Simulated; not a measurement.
# Eu2Cl2O4H4, PBE: a self-consistent calculation at fixed positions

Program: an electronic-structure code (development build), plane waves with its own PAW datasets. The cell is strained, with displaced atoms. It was generated, and needn't be a real material.

## Input

Lengths are in Å, energies in eV and positions fractional. Keys for the starting density, mixing and convergence are left out.

```yaml
crystal:
  lattice:
    - [6.178098, 0.036737, -0.013418]
    - [0.022554, 3.812136, -0.01482]
    - [-2.549337, -0.039528, 6.257846]
  atoms:
    - { symbol: Eu, position: [0.302883, 0.236205, 0.101796] }
    - { symbol: Eu, position: [0.692369, 0.746191, 0.881577] }
    - { symbol: Cl, position: [0.246746, 0.752039, 0.434202] }
    - { symbol: Cl, position: [0.756952, 0.23774, 0.556378] }
    - { symbol: O, position: [0.096801, 0.744664, 0.920662] }
    - { symbol: O, position: [0.911808, 0.246773, 0.081598] }
    - { symbol: O, position: [0.548137, 0.784373, 0.159551] }
    - { symbol: O, position: [0.442939, 0.231298, 0.820367] }
    - { symbol: H, position: [0.072106, 0.778054, 0.780063] }
    - { symbol: H, position: [0.931737, 0.265407, 0.233577] }
    - { symbol: H, position: [0.669749, 0.770992, 0.312711] }
    - { symbol: H, position: [0.306028, 0.256273, 0.690273] }
kpoints:
  mp_grid: { grid: [3, 5, 3], shift: [0.5, 0.5, 0.0] }
magnetization:
  spin_polarized: false
scf:
  occupations: { method: fermi_dirac }
  lower_state_search: "off"
hamiltonian:
  pseudopotentials: { kind: paw }
  xc: pbe
basis:
  ecutwfc: 420
```

## Result

- Free energy: -22024.7355 eV per cell, -1835.3946 eV per atom (its zero depends on the PAW datasets)
- Energy extrapolated to zero smearing: -22024.0151 eV per cell
- Valence electrons: 76
- k-points at the start of the run: 23
- Spin: not polarised

Electrons near each atom are the smooth valence density's integral over a sphere (radii in Å: Eu 1.40, Cl 1.28, O 0.95, H 0.66). The spheres may overlap, only waves up to 11 Å⁻¹ are summed, and the values aren't ionic charges.

| Atom | Electrons |
|---|---|
| Eu 1 | 14.76 |
| Eu 2 | 14.68 |
| Cl 3 | 6.22 |
| Cl 4 | 6.23 |
| O 5 | 5.94 |
| O 6 | 5.85 |
| O 7 | 5.84 |
| O 8 | 5.88 |
| H 9 | 1.21 |
| H 10 | 0.99 |
| H 11 | 0.91 |
| H 12 | 1.05 |

Long-wave Fourier components of the smooth valence density, as its integral over the cell times exp(-iG·r), in electrons:

| h k l | d, Å | Re | Im |
|---|---|---|---|
| 0 0 1 | 6.252 | 26.0 | 1.08 |
| 1 0 0 | 5.716 | -9.56 | -0.79 |
| 1 0 -1 | 5.348 | 8.62 | -0.39 |
| 0 1 0 | 3.812 | 2.87 | -0.03 |
| 1 0 1 | 3.594 | -12.5 | -1.81 |
| 1 0 -2 | 3.324 | 14.3 | -1.44 |
| 0 1 -1 | 3.266 | 7.50 | 1.02 |
| 0 1 1 | 3.244 | -5.63 | -1.07 |
| 1 1 0 | 3.183 | -11.3 | -1.11 |
| 1 -1 0 | 3.160 | 7.82 | 0.05 |
| 0 0 2 | 3.126 | 7.45 | 0.11 |
| 1 1 -1 | 3.125 | -10.4 | -0.71 |
| 1 -1 -1 | 3.083 | 8.35 | -2.26 |
| 2 0 -1 | 3.078 | -4.79 | 0.17 |

This state isn't known to be the ground state.
